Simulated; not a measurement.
# K4P4Na2Ga2, PBE with spin-orbit coupling: a self-consistent calculation at fixed positions

Program: an electronic-structure code (development build), plane waves with its own PAW datasets. The cell is a known structure type with other elements put in, at an estimated volume. It was generated, and needn't be a real material.

## Input

Lengths are in Å, energies in eV and positions fractional. Keys for the starting density, mixing and convergence are left out.

```yaml
crystal:
  lattice:
    - [0.0, 0.0, 6.528547]
    - [6.549826, 0.0, 0.0]
    - [3.274913, 7.337066, -3.264273]
  atoms:
    - { symbol: K, position: [0.82266, 0.41528, 0.64532] }
    - { symbol: K, position: [0.17734, 0.58472, 0.35468] }
    - { symbol: K, position: [0.67734, 0.0606, 0.35468] }
    - { symbol: K, position: [0.32266, 0.9394, 0.64532] }
    - { symbol: P, position: [0.59868, 0.6155, 0.19736] }
    - { symbol: P, position: [0.40132, 0.3845, 0.80264] }
    - { symbol: P, position: [0.90132, 0.81286, 0.80264] }
    - { symbol: P, position: [0.09868, 0.18714, 0.19736] }
    - { symbol: Na, position: [0.25, 0.0, 0.0] }
    - { symbol: Na, position: [0.75, 0.0, 0.0] }
    - { symbol: Ga, position: [0.75, 0.5, 0.0] }
    - { symbol: Ga, position: [0.25, 0.5, 0.0] }
kpoints:
  mp_grid: { grid: [3, 3, 3], shift: [0.0, 0.0, 0.0] }
magnetization:
  noncollinear: true
  spin_orbit: true
scf:
  occupations: { method: gaussian, width: 0.1773 }
hamiltonian:
  pseudopotentials: { kind: paw_fr }
  xc: pbe
total_charge: -2
basis:
  ecutwfc: 420
```

## Result

- Free energy: -19705.9294 eV per cell, -1642.1608 eV per atom (its zero depends on the PAW datasets)
- Energy extrapolated to zero smearing: -19705.9038 eV per cell
- Valence electrons: 102
- k-points at the start of the run: 27 (the crystal's symmetry wasn't imposed)
- Spin: spinor wavefunctions, with every site's spin moment under 0.01 μB

Electrons near each atom are the smooth valence density's integral over a sphere (radii in Å: K 1.40, P 1.39, Na 1.40, Ga 1.40). The spheres may overlap, only waves up to 11 Å⁻¹ are summed, and the values aren't ionic charges.

| Atom | Electrons |
|---|---|
| K 1 | 7.88 |
| K 2 | 7.88 |
| K 3 | 7.88 |
| K 4 | 7.88 |
| P 5 | 4.46 |
| P 6 | 4.46 |
| P 7 | 4.46 |
| P 8 | 4.46 |
| Na 9 | 8.41 |
| Na 10 | 8.41 |
| Ga 11 | 12.03 |
| Ga 12 | 12.03 |

Long-wave Fourier components of the smooth valence density, as its integral over the cell times exp(-iG·r), in electrons:

| h k l | d, Å | Re | Im |
|---|---|---|---|
| 0 0 1 | 7.337 | 27.3 | 0.00 |
| 0 1 0 | 5.981 | -9.00 | 0.00 |
| 0 1 1 | 5.981 | -9.00 | 0.00 |
| 0 1 2 | 3.919 | -6.83 | 0.00 |
| 0 1 -1 | 3.919 | -6.83 | 0.00 |
| 1 1 1 | 3.912 | 8.50 | 0.00 |
| 1 -1 0 | 3.912 | -8.50 | 0.00 |
| 1 1 -1 | 3.912 | -8.50 | 0.00 |
| 1 -1 -2 | 3.912 | 8.50 | 0.00 |
| 0 0 2 | 3.668 | 19.7 | 0.00 |
| 0 2 1 | 3.275 | 3.36 | 0.00 |
| 2 0 -1 | 3.264 | -2.43 | 0.00 |
| 0 2 0 | 2.990 | 41.5 | 0.00 |
| 0 2 2 | 2.990 | 41.5 | 0.00 |

This state isn't known to be the ground state.
